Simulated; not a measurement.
# Sr6CoNb, r2SCAN: a self-consistent calculation at fixed positions

Program: an electronic-structure code (development build), plane waves with its own PAW datasets. The cell is disordered. It was generated, and needn't be a real material.

## Input

Lengths are in Å, energies in eV and positions fractional. Keys for the starting density, mixing and convergence are left out.

```yaml
crystal:
  lattice:
    - [5.891427, -0.14502, -1.344407]
    - [-0.847081, 6.878236, -1.504587]
    - [0.668274, -0.549883, 7.086123]
  atoms:
    - { symbol: Sr, position: [0.322193, 0.451813, 0.503455] }
    - { symbol: Sr, position: [0.17377, 0.067924, 0.057724] }
    - { symbol: Sr, position: [0.867625, 0.503817, 0.753928] }
    - { symbol: Sr, position: [0.127328, 0.899043, 0.543122] }
    - { symbol: Sr, position: [0.629669, 0.059912, 0.41085] }
    - { symbol: Sr, position: [0.352441, 0.622846, 0.092219] }
    - { symbol: Co, position: [0.465228, 0.248133, 0.812254] }
    - { symbol: Nb, position: [0.593666, 0.882728, 0.839558] }
kpoints:
  mp_grid: { grid: [3, 3, 3], shift: [0.5, 0.0, 0.5] }
magnetization:
  spin_polarized: false
scf:
  occupations: { method: cold, width: 0.2314 }
  lower_state_search: "off"
hamiltonian:
  pseudopotentials: { kind: paw }
  xc: r2scan
basis:
  ecutwfc: 500
```

## Result

- Free energy: -31017.8960 eV per cell, -3877.2370 eV per atom (its zero depends on the PAW datasets)
- Energy extrapolated to zero smearing: -31017.9021 eV per cell
- Valence electrons: 90
- k-points at the start of the run: 14
- Spin: not polarised

Electrons near each atom are the smooth valence density's integral over a sphere (radii in Å: Sr 1.40, Co 1.39, Nb 1.40). The spheres may overlap, only waves up to 11 Å⁻¹ are summed, and the values aren't ionic charges.

| Atom | Electrons |
|---|---|
| Sr 1 | 8.15 |
| Sr 2 | 8.11 |
| Sr 3 | 8.10 |
| Sr 4 | 8.11 |
| Sr 5 | 8.12 |
| Sr 6 | 8.12 |
| Co 7 | 16.36 |
| Nb 8 | 11.06 |

Long-wave Fourier components of the smooth valence density, as its integral over the cell times exp(-iG·r), in electrons:

| h k l | d, Å | Re | Im |
|---|---|---|---|
| 0 0 1 | 6.726 | 3.85 | 23.3 |
| 0 1 0 | 6.708 | 8.40 | -6.43 |
| 1 0 0 | 5.938 | -23.7 | -11.7 |
| 0 1 -1 | 5.727 | -5.96 | 2.23 |
| 1 0 -1 | 4.862 | -0.26 | 9.23 |
| 1 -1 0 | 4.785 | 0.19 | -6.82 |
| 1 1 0 | 4.171 | -5.14 | 13.6 |
| 1 1 -1 | 4.167 | 0.43 | 4.85 |
| 0 1 1 | 4.147 | 8.60 | -2.72 |
| 1 0 1 | 4.130 | -14.1 | -12.5 |
| 1 -1 1 | 4.079 | 18.6 | -1.27 |
| 1 -1 -1 | 3.741 | -11.5 | 0.50 |
| 0 1 -2 | 3.472 | -4.38 | -0.32 |
| 0 2 -1 | 3.465 | 3.18 | 0.56 |

This state isn't known to be the ground state.
